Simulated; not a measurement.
# HoRe, r2SCAN: a self-consistent calculation at fixed positions

Program: an electronic-structure code (development build), plane waves with its own PAW datasets. The cell is a known structure type with other elements put in, then strained and with its atoms displaced. It was generated, and needn't be a real material.

## Input

Lengths are in Å, energies in eV and positions fractional. Keys for the starting density, mixing and convergence are left out.

```yaml
crystal:
  lattice:
    - [0.06217, 2.697231, 2.759717]
    - [2.857076, 0.035259, 2.786628]
    - [2.891836, 2.758902, 0.000499]
  atoms:
    - { symbol: Ho, position: [0.057589, 0.934214, 0.058114], spin: 4.0 }
    - { symbol: Re, position: [0.565982, 0.449427, 0.55032], spin: 2.0 }
kpoints:
  mp_grid: { grid: [6, 6, 6], shift: [0.0, 0.5, 0.5] }
magnetization:
  spin_polarized: true
scf:
  occupations: { method: fermi_dirac, width: 0.0124 }
hamiltonian:
  pseudopotentials: { kind: paw }
  xc: r2scan
basis:
  ecutwfc: 500
```

## Result

- Free energy: -22209.9443 eV per cell, -11104.9721 eV per atom (its zero depends on the PAW datasets)
- Energy extrapolated to zero smearing: -22209.9439 eV per cell
- Valence electrons: 36
- k-points at the start of the run: 108
- Spin: collinear
- Total spin moment of the cell: about 3.4 μB

Electrons near each atom are the smooth valence density's integral over a sphere (radii in Å: Ho 1.40, Re 1.40). The spheres may overlap, only waves up to 11 Å⁻¹ are summed, and the values aren't ionic charges. The spin moments are the program's own, from other spheres that don't overlap.

| Atom | Electrons | Spin moment, μB |
|---|---|---|
| Ho 1 | 19.20 | 3.98 |
| Re 2 | 13.71 | -0.57 |

Long-wave Fourier components of the smooth valence density, as its integral over the cell times exp(-iG·r), in electrons:

| h k l | d, Å | Re | Im |
|---|---|---|---|
| 0 0 1 | 3.240 | 4.73 | -2.28 |
| 1 1 1 | 3.240 | 5.28 | -0.78 |
| 0 1 0 | 3.186 | 4.47 | 2.88 |
| 1 0 0 | 3.145 | 5.03 | -1.42 |
| 0 1 1 | 2.842 | 20.7 | 0.63 |
| 1 1 0 | 2.773 | 20.1 | -0.08 |
| 1 0 1 | 2.709 | 14.8 | -13.2 |
| 1 1 2 | 1.996 | 10.6 | -8.81 |
| 1 2 1 | 1.995 | 13.7 | 0.48 |
| 1 0 -1 | 1.975 | 13.5 | -0.41 |
| 0 1 -1 | 1.947 | 9.83 | 8.83 |
| 2 1 1 | 1.928 | 9.76 | -8.65 |
| 1 -1 0 | 1.927 | 9.50 | -9.05 |
| 1 2 2 | 1.722 | 4.19 | -0.63 |

This state isn't known to be the ground state. An open f shell has many self-consistent states, and a run often ends in a higher one.
